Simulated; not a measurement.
# Cu2O4Ga2, r2SCAN: a self-consistent calculation at fixed positions

Program: an electronic-structure code (development build), plane waves with its own PAW datasets. The cell matches entry 1531589 of the Crystallography Open Database, at 0.972 times its volume per atom.

## Input

Lengths are in Å, energies in eV and positions fractional. Keys for the starting density, mixing and convergence are left out.

```yaml
crystal:
  lattice:
    - [2.98270511, 0.0, 0.0]
    - [-1.49135256, 2.58309593, 0.0]
    - [0.0, 0.0, 11.33338789]
  atoms:
    - { symbol: Cu, position: [0.3333, 0.6667, 0.25] }
    - { symbol: Cu, position: [0.6666, 0.3333, 0.75] }
    - { symbol: O, position: [0.3333, 0.6667, 0.0882] }
    - { symbol: O, position: [0.6666, 0.3333, 0.5882] }
    - { symbol: O, position: [0.3333, 0.6667, 0.4118] }
    - { symbol: O, position: [0.6667, 0.3334, 0.9118] }
    - { symbol: Ga, position: [0.0, 0.0, 0.0] }
    - { symbol: Ga, position: [0.0, 0.0, 0.5] }
kpoints:
  mp_grid: { grid: [7, 7, 2], shift: [0.0, 0.0, 0.0] }
magnetization:
  spin_polarized: false
scf:
  occupations: { method: fermi_dirac, width: 0.1328 }
hamiltonian:
  pseudopotentials: { kind: paw }
  xc: r2scan
basis:
  ecutwfc: 500
```

## Result

- Free energy: -23119.0078 eV per cell, -2889.8760 eV per atom (its zero depends on the PAW datasets)
- Energy extrapolated to zero smearing: -23119.0072 eV per cell
- Valence electrons: 88
- k-points at the start of the run: 50
- Spin: not polarised

Electrons near each atom are the smooth valence density's integral over a sphere (radii in Å: Cu 1.40, O 0.95, Ga 1.40). The spheres may overlap, only waves up to 11 Å⁻¹ are summed, and the values aren't ionic charges.

| Atom | Electrons |
|---|---|
| Cu 1 | 19.02 |
| Cu 2 | 19.02 |
| O 3 | 5.81 |
| O 4 | 5.81 |
| O 5 | 5.81 |
| O 6 | 5.81 |
| Ga 7 | 12.83 |
| Ga 8 | 12.83 |

Long-wave Fourier components of the smooth valence density, as the integral over the cell of the density times exp(-iG·r), in electrons:

| h k l | d, Å | Re | Im |
|---|---|---|---|
| 0 0 2 | 5.667 | -2.21 | 0.00 |
| 0 0 4 | 2.833 | 35.6 | 0.00 |
| 1 -1 0 | 2.583 | -5.00 | -0.01 |
| 1 0 0 | 2.583 | -5.00 | -0.01 |
| 0 1 0 | 2.583 | -4.99 | 0.00 |
| 1 -1 1 | 2.518 | 30.2 | 0.01 |
| 1 -1 -1 | 2.518 | -30.2 | -0.01 |
| 1 0 1 | 2.518 | -30.2 | -0.01 |
| 1 0 -1 | 2.518 | 30.2 | 0.01 |
| 0 1 1 | 2.518 | 30.2 | 0.00 |
| 0 1 -1 | 2.518 | -30.2 | 0.00 |
| 1 -1 2 | 2.350 | 25.1 | 0.00 |
| 1 -1 -2 | 2.350 | 25.1 | 0.00 |
| 1 0 2 | 2.350 | 25.1 | 0.01 |

This state isn't known to be the ground state.
